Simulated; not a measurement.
# Ba2CdSe2O6, PBE with spin-orbit coupling: a self-consistent calculation at fixed positions

Program: an electronic-structure code (development build), plane waves with its own PAW datasets. The cell is a known structure type with other elements put in, at an estimated volume. It was generated, and needn't be a real material.

## Input

Lengths are in Å, energies in eV and positions fractional. Keys for the starting density, mixing and convergence are left out.

```yaml
crystal:
  lattice:
    - [5.784052, 0.0, 0.0]
    - [-2.892026, 5.009136, 0.0]
    - [0.0, -3.339421, 6.412151]
  atoms:
    - { symbol: Ba, position: [0.80396, 0.60782, 0.41178] }
    - { symbol: Ba, position: [0.19604, 0.39218, 0.58822] }
    - { symbol: Cd, position: [0.0, 0.0, 0.0] }
    - { symbol: Se, position: [0.624, 0.2479, 0.8719] }
    - { symbol: Se, position: [0.376, 0.7521, 0.1281] }
    - { symbol: O, position: [0.74196, 0.01822, 0.76018] }
    - { symbol: O, position: [0.74196, 0.48392, 0.76018] }
    - { symbol: O, position: [0.27626, 0.01822, 0.76018] }
    - { symbol: O, position: [0.25804, 0.98178, 0.23982] }
    - { symbol: O, position: [0.72374, 0.98178, 0.23982] }
    - { symbol: O, position: [0.25804, 0.51608, 0.23982] }
kpoints:
  mp_grid: { grid: [4, 4, 3], shift: [0.0, 0.5, 0.0] }
magnetization:
  noncollinear: true
  spin_orbit: true
scf:
  occupations: { method: gaussian, width: 0.2302 }
hamiltonian:
  pseudopotentials: { kind: paw_fr }
  xc: pbe
basis:
  ecutwfc: 420
```

## Result

- Free energy: -34507.4398 eV per cell, -3137.0400 eV per atom (its zero depends on the PAW datasets)
- Energy extrapolated to zero smearing: -34507.3640 eV per cell
- Valence electrons: 108
- k-points at the start of the run: 24
- Spin: spinor wavefunctions, with every site's spin moment under 0.01 μB

Electrons near each atom are the smooth valence density's integral over a sphere (radii in Å: Ba 1.40, Cd 1.40, Se 1.40, O 0.95). The spheres may overlap, only waves up to 11 Å⁻¹ are summed, and the values aren't ionic charges.

| Atom | Electrons |
|---|---|
| Ba 1 | 7.37 |
| Ba 2 | 7.37 |
| Cd 3 | 18.68 |
| Se 4 | 16.79 |
| Se 5 | 16.79 |
| O 6 | 5.74 |
| O 7 | 5.75 |
| O 8 | 5.74 |
| O 9 | 5.74 |
| O 10 | 5.74 |
| O 11 | 5.75 |

Long-wave Fourier components of the smooth valence density, as its integral over the cell times exp(-iG·r), in electrons:

| h k l | d, Å | Re | Im |
|---|---|---|---|
| 0 0 1 | 6.412 | 27.3 | 0.00 |
| 1 -1 0 | 4.848 | -0.82 | 0.00 |
| 0 1 -1 | 4.848 | -0.80 | 0.00 |
| 1 0 0 | 4.848 | -0.80 | 0.00 |
| 0 1 0 | 4.443 | 18.1 | 0.00 |
| 1 0 -1 | 4.443 | 18.1 | 0.00 |
| 1 -1 1 | 4.443 | 18.1 | 0.00 |
| 1 -1 -1 | 3.469 | -16.5 | 0.00 |
| 1 0 1 | 3.469 | -16.5 | 0.00 |
| 0 1 -2 | 3.469 | -16.5 | 0.00 |
| 0 0 2 | 3.206 | -10.8 | 0.00 |
| 1 0 -2 | 3.051 | 39.5 | 0.00 |
| 0 1 1 | 3.051 | 39.5 | 0.00 |
| 1 -1 2 | 3.051 | 39.5 | 0.00 |

This state isn't known to be the ground state.
